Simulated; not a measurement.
# TmRu2Ge2, PBE: a self-consistent calculation at fixed positions

Program: an electronic-structure code (development build), plane waves with its own PAW datasets. The cell is strained, with displaced atoms. It was generated, and needn't be a real material.

## Input

Lengths are in Å, energies in eV and positions fractional. Keys for the starting density, mixing and convergence are left out.

```yaml
crystal:
  lattice:
    - [0.046923, 4.108639, 0.040767]
    - [4.002764, 0.046923, 0.008199]
    - [2.015286, 2.030257, -4.735905]
  atoms:
    - { symbol: Tm, position: [0.990086, 0.002372, 0.00126], spin: 2.0 }
    - { symbol: Ru, position: [0.753203, 0.256289, 0.509179], spin: 2.0 }
    - { symbol: Ru, position: [0.246871, 0.743637, 0.499354], spin: 2.0 }
    - { symbol: Ge, position: [0.370374, 0.397611, 0.263306] }
    - { symbol: Ge, position: [0.626634, 0.635452, 0.742848] }
kpoints:
  mp_grid: { grid: [5, 5, 4], shift: [0.5, 0.5, 0.0] }
magnetization:
  spin_polarized: true
scf:
  occupations: { method: fermi_dirac }
hamiltonian:
  pseudopotentials: { kind: paw }
  xc: pbe
basis:
  ecutwfc: 420
```

## Result

- Free energy: -33260.5377 eV per cell, -6652.1075 eV per atom (its zero depends on the PAW datasets)
- Energy extrapolated to zero smearing: -33260.3979 eV per cell
- Valence electrons: 83
- k-points at the start of the run: 51
- Spin: collinear
- Total spin moment of the cell: about 1.5 μB

Electrons near each atom are the smooth valence density's integral over a sphere (radii in Å: Tm 1.40, Ru 1.40, Ge 1.40). The spheres may overlap, only waves up to 11 Å⁻¹ are summed, and the values aren't ionic charges. The spin moments are the program's own, from other spheres that don't overlap.

| Atom | Electrons | Spin moment, μB |
|---|---|---|
| Tm 1 | 20.92 | 1.46 |
| Ru 2 | 15.66 | 0.02 |
| Ru 3 | 15.72 | 0.02 |
| Ge 4 | 13.97 | 0.00 |
| Ge 5 | 13.94 | 0.00 |

Long-wave Fourier components of the smooth valence density, as its integral over the cell times exp(-iG·r), in electrons:

| h k l | d, Å | Re | Im |
|---|---|---|---|
| 0 0 1 | 4.760 | -8.28 | 0.58 |
| 1 0 0 | 3.799 | 3.04 | 0.96 |
| 1 0 1 | 3.744 | 1.78 | 1.14 |
| 0 1 0 | 3.694 | 0.88 | 1.38 |
| 0 1 1 | 3.684 | 5.65 | 1.23 |
| 1 1 1 | 2.900 | 15.5 | -1.05 |
| 1 -1 0 | 2.834 | 15.4 | 3.32 |
| 1 0 -1 | 2.535 | 27.6 | 1.38 |
| 1 1 0 | 2.495 | 30.1 | 0.64 |
| 0 1 -1 | 2.491 | 26.5 | -1.15 |
| 1 0 2 | 2.487 | 28.6 | 0.18 |
| 0 1 2 | 2.482 | 26.1 | -2.34 |
| 1 1 2 | 2.458 | 26.8 | -0.05 |
| 1 -1 -1 | 2.447 | 27.1 | 1.28 |

This state isn't known to be the ground state. An open f shell has many self-consistent states, and a run often ends in a higher one.
